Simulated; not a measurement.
# O8K6Sb2, a composed functional: a self-consistent calculation at fixed positions

Program: an electronic-structure code (development build), plane waves with its own PAW datasets. The cell is a known structure type with other elements put in, at an estimated volume. It was generated, and needn't be a real material.

## Input

Lengths are in Å, energies in eV and positions fractional. Keys for the starting density, mixing and convergence are left out.

```yaml
crystal:
  lattice:
    - [6.433279, 0.0, 0.0]
    - [-1.753013, 6.336186, 0.0]
    - [-0.859568, -1.845584, 7.349059]
  atoms:
    - { symbol: O, position: [0.0162, 0.1015, 0.2333] }
    - { symbol: O, position: [0.9838, 0.8985, 0.7667] }
    - { symbol: K, position: [0.1629, 0.768, 0.1675] }
    - { symbol: K, position: [0.8371, 0.232, 0.8325] }
    - { symbol: O, position: [0.1826, 0.5563, 0.4253] }
    - { symbol: O, position: [0.8174, 0.4437, 0.5747] }
    - { symbol: O, position: [0.7628, 0.4766, 0.147] }
    - { symbol: O, position: [0.2372, 0.5234, 0.853] }
    - { symbol: Sb, position: [0.83999, 0.29928, 0.31531] }
    - { symbol: Sb, position: [0.16001, 0.70072, 0.68469] }
    - { symbol: K, position: [0.3489, 0.2271, 0.5393] }
    - { symbol: K, position: [0.6511, 0.7729, 0.4607] }
    - { symbol: O, position: [0.5508, 0.0606, 0.2698] }
    - { symbol: O, position: [0.4492, 0.9394, 0.7302] }
    - { symbol: K, position: [0.3304, 0.226, 0.0241] }
    - { symbol: K, position: [0.6696, 0.774, 0.9759] }
kpoints:
  mp_grid: { grid: [3, 3, 3], shift: [0.5, 0.0, 0.5] }
magnetization:
  spin_polarized: false
scf:
  occupations: { method: fermi_dirac }
  lower_state_search: "off"
hamiltonian:
  pseudopotentials: { kind: paw }
  xc: { exchange: rpbe, correlation: pbe }
basis:
  ecutwfc: 420
```

## Result

- Free energy: -26796.8787 eV per cell, -1674.8049 eV per atom (its zero depends on the PAW datasets)
- Energy extrapolated to zero smearing: -26796.8787 eV per cell
- Valence electrons: 132
- k-points at the start of the run: 14
- Spin: not polarised

Electrons near each atom are the smooth valence density's integral over a sphere (radii in Å: O 0.95, K 1.40, Sb 1.40). The spheres may overlap, only waves up to 11 Å⁻¹ are summed, and the values aren't ionic charges.

| Atom | Electrons |
|---|---|
| O 1 | 5.61 |
| O 2 | 5.61 |
| K 3 | 7.90 |
| K 4 | 7.90 |
| O 5 | 5.61 |
| O 6 | 5.61 |
| O 7 | 5.62 |
| O 8 | 5.62 |
| Sb 9 | 13.42 |
| Sb 10 | 13.42 |
| K 11 | 7.87 |
| K 12 | 7.87 |
| O 13 | 5.62 |
| O 14 | 5.62 |
| K 15 | 7.88 |
| K 16 | 7.88 |

Long-wave Fourier components of the smooth valence density, as its integral over the cell times exp(-iG·r), in electrons:

| h k l | d, Å | Re | Im |
|---|---|---|---|
| 0 0 1 | 7.349 | -5.98 | 0.00 |
| 0 1 0 | 6.145 | -3.64 | 0.00 |
| 1 0 0 | 6.103 | 11.4 | 0.00 |
| 0 1 -1 | 5.407 | 24.1 | 0.00 |
| 1 -1 0 | 5.167 | -24.8 | 0.00 |
| 1 0 -1 | 5.165 | -16.8 | 0.00 |
| 1 -1 1 | 4.341 | 11.0 | 0.00 |
| 1 0 1 | 4.333 | 13.6 | 0.00 |
| 0 1 1 | 4.234 | -10.9 | 0.00 |
| 1 -1 -1 | 4.121 | 12.8 | 0.00 |
| 1 1 -1 | 3.806 | 16.9 | 0.00 |
| 1 1 0 | 3.801 | 1.41 | 0.00 |
| 0 0 2 | 3.675 | -14.7 | 0.00 |
| 0 1 -2 | 3.558 | -23.5 | 0.00 |

This state isn't known to be the ground state.
